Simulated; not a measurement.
# O4Cl2Bi2Cd2, a composed functional: a self-consistent calculation at fixed positions

Program: an electronic-structure code (development build), plane waves with its own PAW datasets. The cell is a crystal's, with a point defect. It was generated, and needn't be a real material.

## Input

Lengths are in Å, energies in eV and positions fractional. Keys for the starting density, mixing and convergence are left out.

```yaml
crystal:
  lattice:
    - [7.381382, 0.183635, -0.145542]
    - [0.100186, 4.104523, -0.057497]
    - [-1.291995, -0.111772, 5.782116]
  atoms:
    - { symbol: O, position: [0.890934, 0.258763, 0.49299] }
    - { symbol: O, position: [0.133015, 0.776561, 0.501698] }
    - { symbol: O, position: [0.400783, 0.286684, 0.556397] }
    - { symbol: O, position: [0.606069, 0.714077, 0.421847] }
    - { symbol: Cl, position: [0.842429, 0.759384, 0.055875] }
    - { symbol: Cl, position: [0.15608, 0.283956, 0.979521] }
    - { symbol: Bi, position: [0.900132, 0.745631, 0.656737] }
    - { symbol: Cd, position: [0.092412, 0.249943, 0.339448] }
    - { symbol: Bi, position: [0.600921, 0.249822, 0.295107] }
    - { symbol: Cd, position: [0.373463, 0.783977, 0.649035] }
kpoints:
  mp_grid: { grid: [3, 5, 3], shift: [0.5, 0.0, 0.0] }
magnetization:
  spin_polarized: false
scf:
  occupations: { method: fermi_dirac }
  lower_state_search: "off"
hamiltonian:
  pseudopotentials: { kind: paw }
  xc:
    exchange: { pbe: { weight: 1.0, kappa: 1.181, mu: 0.1626 } }
    correlation: pbesol
basis:
  ecutwfc: 420
```

## Result

- Free energy: -45476.9316 eV per cell, -4547.6932 eV per atom (its zero depends on the PAW datasets)
- Energy extrapolated to zero smearing: -45476.9315 eV per cell
- Valence electrons: 108
- k-points at the start of the run: 23
- Spin: not polarised

Electrons near each atom are the smooth valence density's integral over a sphere (radii in Å: O 0.95, Cl 1.28, Bi 1.40, Cd 1.40). The spheres may overlap, only waves up to 11 Å⁻¹ are summed, and the values aren't ionic charges.

| Atom | Electrons |
|---|---|
| O 1 | 5.80 |
| O 2 | 5.87 |
| O 3 | 5.61 |
| O 4 | 5.73 |
| Cl 5 | 6.32 |
| Cl 6 | 6.30 |
| Bi 7 | 12.90 |
| Cd 8 | 19.19 |
| Bi 9 | 12.86 |
| Cd 10 | 19.35 |

Long-wave Fourier components of the smooth valence density, as its integral over the cell times exp(-iG·r), in electrons:

| h k l | d, Å | Re | Im |
|---|---|---|---|
| 1 0 0 | 7.167 | 8.57 | -8.33 |
| 0 0 1 | 5.754 | -40.1 | -4.40 |
| 1 0 -1 | 5.115 | -4.95 | 12.5 |
| 0 1 0 | 4.100 | 0.62 | -0.28 |
| 1 0 1 | 4.045 | 9.76 | 1.13 |
| 1 1 0 | 3.624 | -4.77 | -10.3 |
| 2 0 0 | 3.584 | 11.1 | 0.91 |
| 1 -1 0 | 3.496 | 3.27 | 5.87 |
| 2 0 -1 | 3.427 | 28.7 | 0.92 |
| 0 1 -1 | 3.382 | 33.0 | -5.19 |
| 0 1 1 | 3.297 | -34.1 | -0.74 |
| 1 1 -1 | 3.286 | -6.72 | 4.88 |
| 1 -1 -1 | 3.118 | 1.95 | 4.85 |
| 1 0 -2 | 2.919 | 8.26 | -9.99 |

This state isn't known to be the ground state.
